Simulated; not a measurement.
# Si4Tm4Cu4, r2SCAN +U: a self-consistent calculation at fixed positions

Program: an electronic-structure code (development build), plane waves with its own PAW datasets. The cell is strained, with displaced atoms. It was generated, and needn't be a real material.

## Input

Lengths are in Å, energies in eV and positions fractional. Keys for the starting density, mixing and convergence are left out.

```yaml
crystal:
  lattice:
    - [6.307196, 3.630028, -0.079189]
    - [-2.017947, 3.483754, 0.041425]
    - [-0.104625, 0.02258, 7.233973]
  atoms:
    - { symbol: Si, position: [0.164524, 0.507428, 0.751349] }
    - { symbol: Si, position: [0.661672, 0.002486, 0.748468] }
    - { symbol: Si, position: [0.33395, 0.003863, 0.249609] }
    - { symbol: Si, position: [0.829831, 0.488829, 0.249921] }
    - { symbol: Tm, position: [0.991242, 0.994015, 0.998212], spin: 2.0 }
    - { symbol: Tm, position: [0.505415, 0.50456, 0.000163], spin: -2.0 }
    - { symbol: Tm, position: [0.001935, 0.000103, 0.502918], spin: 2.0 }
    - { symbol: Tm, position: [0.506637, 0.506953, 0.500673], spin: -2.0 }
    - { symbol: Cu, position: [0.163714, 0.50833, 0.250507], spin: 1.0 }
    - { symbol: Cu, position: [0.66597, 0.006026, 0.252625], spin: -1.0 }
    - { symbol: Cu, position: [0.337385, 0.00367, 0.754751], spin: 1.0 }
    - { symbol: Cu, position: [0.83384, 0.495048, 0.751529], spin: -1.0 }
kpoints:
  mp_grid: { grid: [3, 5, 3], shift: [0.5, 0.5, 0.0] }
magnetization:
  spin_polarized: true
scf:
  occupations: { method: fermi_dirac, width: 0.0308 }
hamiltonian:
  pseudopotentials: { kind: paw }
  xc: r2scan
  hubbard:
    sites:
      - { species: Cu, l: d, u_eff: 5.23 }
      - { species: Tm, l: f, u_eff: 2.92 }
    projectors: all-electron-ortho-atomic
basis:
  ecutwfc: 500
```

## Result

- Free energy: -80776.1803 eV per cell, -6731.3484 eV per atom (its zero depends on the PAW datasets)
- Energy extrapolated to zero smearing: -80776.1662 eV per cell
- Valence electrons: 184
- k-points at the start of the run: 23
- Spin: collinear
- Total spin moment of the cell: about -0.1 μB

Electrons near each atom are the smooth valence density's integral over a sphere (radii in Å: Si 1.40, Tm 1.40, Cu 1.40). The spheres may overlap, only waves up to 11 Å⁻¹ are summed, and the values aren't ionic charges. The spin moments are the program's own, from other spheres that don't overlap.

| Atom | Electrons | Spin moment, μB |
|---|---|---|
| Si 1 | 3.54 | 0.00 |
| Si 2 | 3.58 | 0.00 |
| Si 3 | 3.53 | 0.00 |
| Si 4 | 3.59 | 0.00 |
| Tm 5 | 20.74 | 1.92 |
| Tm 6 | 20.74 | -1.93 |
| Tm 7 | 20.72 | 1.92 |
| Tm 8 | 20.73 | -1.93 |
| Cu 9 | 18.92 | 0.00 |
| Cu 10 | 18.98 | 0.00 |
| Cu 11 | 18.95 | 0.00 |
| Cu 12 | 18.95 | 0.00 |

Long-wave Fourier components of the smooth valence density, as its integral over the cell times exp(-iG·r), in electrons:

| h k l | d, Å | Re | Im |
|---|---|---|---|
| 1 0 0 | 7.276 | -0.26 | 2.85 |
| 0 0 1 | 7.232 | 0.37 | 0.68 |
| 1 0 -1 | 5.186 | -0.05 | 0.63 |
| 1 0 1 | 5.074 | -0.11 | 0.63 |
| 0 1 0 | 4.025 | 0.03 | 1.19 |
| 2 0 0 | 3.638 | 35.1 | -1.18 |
| 0 0 2 | 3.616 | -1.14 | 1.42 |
| 0 1 1 | 3.548 | 0.91 | 0.84 |
| 1 -1 0 | 3.526 | 31.1 | -0.67 |
| 1 1 0 | 3.519 | 33.9 | -0.50 |
| 0 1 -1 | 3.487 | -0.79 | -0.06 |
| 2 0 -1 | 3.279 | 48.2 | 2.40 |
| 1 0 -2 | 3.267 | -0.07 | 2.19 |
| 2 0 1 | 3.222 | -48.5 | 4.07 |

This state isn't known to be the ground state. An open f shell has many self-consistent states, and a run often ends in a higher one.
